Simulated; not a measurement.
# Hg2P2S6, a composed functional: a self-consistent calculation at fixed positions

Program: an electronic-structure code (development build), plane waves with its own PAW datasets. The cell is a known structure type with other elements put in, at an estimated volume, with no exact symmetry. It was generated, and needn't be a real material.

## Input

Lengths are in Å, energies in eV and positions fractional. Keys for the starting density, mixing and convergence are left out.

```yaml
crystal:
  lattice:
    - [3.0815771, 5.27588738, -0.00063695]
    - [-3.0369929, 5.25014747, -0.02249584]
    - [-3.02903801, 1.72752529, 6.46335425]
  atoms:
    - { symbol: Hg, position: [0.31968, 0.343029, 0.988754] }
    - { symbol: Hg, position: [0.668867, 0.656357, 0.007489] }
    - { symbol: P, position: [0.062185, 0.888058, 0.165578] }
    - { symbol: P, position: [0.935008, 0.120012, 0.821231] }
    - { symbol: S, position: [0.755101, 0.138062, 0.259412] }
    - { symbol: S, position: [0.088932, 0.507604, 0.260405] }
    - { symbol: S, position: [0.401082, 0.837008, 0.255776] }
    - { symbol: S, position: [0.234397, 0.863764, 0.746973] }
    - { symbol: S, position: [0.903062, 0.49291, 0.740368] }
    - { symbol: S, position: [0.607188, 0.160084, 0.740639] }
kpoints:
  mp_grid: { grid: [4, 4, 3], shift: [0.5, 0.5, 0.5] }
magnetization:
  spin_polarized: false
scf:
  occupations: { method: fermi_dirac, width: 0.0681 }
  lower_state_search: "off"
hamiltonian:
  pseudopotentials: { kind: paw }
  xc: { exchange: r2scan, correlation: pbe }
basis:
  ecutwfc: 500
```

## Result

- Free energy: -34608.2673 eV per cell, -3460.8267 eV per atom (its zero depends on the PAW datasets)
- Energy extrapolated to zero smearing: -34608.2673 eV per cell
- Valence electrons: 86
- k-points at the start of the run: 24
- Spin: not polarised

Electrons near each atom are the smooth valence density's integral over a sphere (radii in Å: Hg 1.40, P 1.39, S 1.32). The spheres may overlap, only waves up to 11 Å⁻¹ are summed, and the values aren't ionic charges.

| Atom | Electrons |
|---|---|
| Hg 1 | 18.55 |
| Hg 2 | 18.56 |
| P 3 | 5.48 |
| P 4 | 5.79 |
| S 5 | 5.43 |
| S 6 | 5.48 |
| S 7 | 5.52 |
| S 8 | 5.55 |
| S 9 | 5.54 |
| S 10 | 5.57 |

Long-wave Fourier components of the smooth valence density, as the integral over the cell of the density times exp(-iG·r), in electrons:

| h k l | d, Å | Re | Im |
|---|---|---|---|
| 0 0 1 | 6.478 | 37.6 | 0.56 |
| 1 0 0 | 5.127 | -8.10 | -0.09 |
| 1 1 0 | 5.085 | -9.17 | -0.70 |
| 0 1 1 | 5.076 | -9.17 | 0.21 |
| 1 0 -1 | 4.651 | -10.4 | -1.09 |
| 0 1 0 | 4.649 | -11.7 | -0.14 |
| 1 1 1 | 4.619 | -11.0 | -0.54 |
| 1 0 1 | 3.591 | -12.1 | -0.45 |
| 1 1 -1 | 3.578 | -12.8 | -0.87 |
| 0 1 2 | 3.557 | -13.5 | -0.24 |
| 0 0 2 | 3.239 | 6.85 | 0.58 |
| 0 1 -1 | 3.141 | -17.1 | 0.24 |
| 1 0 -2 | 3.130 | -15.9 | -0.51 |
| 1 1 2 | 3.120 | -16.7 | -0.84 |

This state isn't known to be the ground state.
